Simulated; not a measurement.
# WNaF6, r2SCAN: a self-consistent calculation at fixed positions

Program: an electronic-structure code (development build), plane waves with its own PAW datasets. The cell is a known structure type with other elements put in, at an estimated volume. It was generated, and needn't be a real material.

## Input

Lengths are in Å, energies in eV and positions fractional. Keys for the starting density, mixing and convergence are left out.

```yaml
crystal:
  lattice:
    - [0.0, 3.971131, 3.971131]
    - [3.971131, 0.0, 3.971131]
    - [3.971131, 3.971131, 0.0]
  atoms:
    - { symbol: W, position: [0.0, 0.0, 0.0] }
    - { symbol: Na, position: [0.5, 0.5, 0.5] }
    - { symbol: F, position: [0.774, 0.226, 0.226] }
    - { symbol: F, position: [0.226, 0.774, 0.226] }
    - { symbol: F, position: [0.226, 0.774, 0.774] }
    - { symbol: F, position: [0.774, 0.226, 0.774] }
    - { symbol: F, position: [0.226, 0.226, 0.774] }
    - { symbol: F, position: [0.774, 0.774, 0.226] }
kpoints:
  mp_grid: { grid: [4, 4, 4], shift: [0.0, 0.0, 0.0] }
magnetization:
  spin_polarized: false
scf:
  occupations: { method: fermi_dirac, width: 0.0428 }
  lower_state_search: "off"
hamiltonian:
  pseudopotentials: { kind: paw }
  xc: r2scan
basis:
  ecutwfc: 500
```

## Result

- Free energy: -16748.6116 eV per cell, -2093.5765 eV per atom (its zero depends on the PAW datasets)
- Energy extrapolated to zero smearing: -16748.5696 eV per cell
- Valence electrons: 65
- k-points at the start of the run: 8
- Spin: not polarised

Electrons near each atom are the smooth valence density's integral over a sphere (radii in Å: W 1.40, Na 1.40, F 0.96). The spheres may overlap, only waves up to 11 Å⁻¹ are summed, and the values aren't ionic charges.

| Atom | Electrons |
|---|---|
| W 1 | 14.84 |
| Na 2 | 8.61 |
| F 3 | 6.86 |
| F 4 | 6.86 |
| F 5 | 6.86 |
| F 6 | 6.86 |
| F 7 | 6.86 |
| F 8 | 6.86 |

Long-wave Fourier components of the smooth valence density, as its integral over the cell times exp(-iG·r), in electrons:

| h k l | d, Å | Re | Im |
|---|---|---|---|
| 0 1 0 | 4.585 | 8.02 | 0.00 |
| 1 0 0 | 4.585 | 8.02 | 0.00 |
| 0 0 1 | 4.585 | 8.02 | 0.00 |
| 1 1 1 | 4.585 | 8.02 | 0.00 |
| 0 1 1 | 3.971 | 29.2 | 0.00 |
| 1 0 1 | 3.971 | 29.2 | 0.00 |
| 1 1 0 | 3.971 | 29.2 | 0.00 |
| 1 -1 0 | 2.808 | 3.50 | 0.00 |
| 0 1 -1 | 2.808 | 3.50 | 0.00 |
| 1 0 -1 | 2.808 | 3.50 | 0.00 |
| 1 2 1 | 2.808 | 3.50 | 0.00 |
| 2 1 1 | 2.808 | 3.50 | 0.00 |
| 1 1 2 | 2.808 | 3.50 | 0.00 |
| 0 2 1 | 2.395 | -1.87 | 0.00 |

This state isn't known to be the ground state.
